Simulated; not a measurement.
# ReCaSr2O6, PBEsol +U with spin-orbit coupling: a self-consistent calculation at fixed positions

Program: an electronic-structure code (development build), plane waves with its own PAW datasets. The cell is a known structure type with other elements put in, at an estimated volume. It was generated, and needn't be a real material.

## Input

Lengths are in Å, energies in eV and positions fractional. Keys for the starting density, mixing and convergence are left out.

```yaml
crystal:
  lattice:
    - [0.0, 4.19557374, 4.19557374]
    - [4.19557374, 0.0, 4.19557374]
    - [4.19557374, 4.19557374, 0.0]
  atoms:
    - { symbol: Re, position: [0.0, 0.0, 0.0] }
    - { symbol: Ca, position: [0.5, 0.5, 0.5] }
    - { symbol: Sr, position: [0.25, 0.25, 0.25] }
    - { symbol: Sr, position: [0.75, 0.75, 0.75] }
    - { symbol: O, position: [0.771714924, 0.228285076, 0.228285076] }
    - { symbol: O, position: [0.228285076, 0.771714924, 0.771714924] }
    - { symbol: O, position: [0.228285076, 0.771714924, 0.228285076] }
    - { symbol: O, position: [0.771714924, 0.228285076, 0.771714924] }
    - { symbol: O, position: [0.228285076, 0.228285076, 0.771714924] }
    - { symbol: O, position: [0.771714924, 0.771714924, 0.228285076] }
kpoints:
  mp_grid: { grid: [4, 4, 4], shift: [0.0, 0.0, 0.0] }
magnetization:
  noncollinear: true
  spin_orbit: true
scf:
  occupations: { method: fermi_dirac, width: 0.0412 }
hamiltonian:
  pseudopotentials: { kind: paw_fr }
  xc: pbesol
  hubbard:
    projectors: all-electron-ortho-atomic
    sites: [{ species: Re, l: d, u_eff: 2.46 }]
basis:
  ecutwfc: 420
```

## Result

- Free energy: -22914.9455 eV per cell, -2291.4945 eV per atom (its zero depends on the PAW datasets)
- Energy extrapolated to zero smearing: -22914.9284 eV per cell
- Valence electrons: 81
- k-points at the start of the run: 8
- Spin: spinor wavefunctions, with every site's spin moment under 0.01 μB

Electrons near each atom are the smooth valence density's integral over a sphere (radii in Å: Re 1.40, Ca 1.40, Sr 1.40, O 0.95). The spheres may overlap, only waves up to 11 Å⁻¹ are summed, and the values aren't ionic charges.

| Atom | Electrons |
|---|---|
| Re 1 | 14.75 |
| Ca 2 | 8.82 |
| Sr 3 | 7.93 |
| Sr 4 | 7.93 |
| O 5 | 5.69 |
| O 6 | 5.69 |
| O 7 | 5.69 |
| O 8 | 5.69 |
| O 9 | 5.69 |
| O 10 | 5.69 |

Eigenvalues of the Hubbard occupation matrices (spin and orbital together):

- Re 1 5d: 0.40 0.40 0.43 0.43 0.43 0.43 0.56 0.56 0.56 0.56

Long-wave Fourier components of the smooth valence density, as its integral over the cell times exp(-iG·r), in electrons:

| h k l | d, Å | Re | Im |
|---|---|---|---|
| 0 0 1 | 4.845 | 8.11 | 0.00 |
| 0 1 0 | 4.845 | 8.11 | 0.00 |
| 1 0 0 | 4.845 | 8.11 | 0.00 |
| 1 1 1 | 4.845 | 8.11 | 0.00 |
| 0 1 1 | 4.196 | 15.9 | 0.00 |
| 1 0 1 | 4.196 | 15.9 | 0.00 |
| 1 1 0 | 4.196 | 15.9 | 0.00 |
| 0 1 -1 | 2.967 | 14.3 | 0.00 |
| 1 0 -1 | 2.967 | 14.3 | 0.00 |
| 1 1 2 | 2.967 | 14.3 | 0.00 |
| 1 -1 0 | 2.967 | 14.3 | 0.00 |
| 1 2 1 | 2.967 | 14.3 | 0.00 |
| 2 1 1 | 2.967 | 14.3 | 0.00 |
| 0 1 2 | 2.530 | 0.69 | 0.00 |

A later search on this cell and these settings reached a state 12 meV per atom lower, so the state above isn't the ground state.
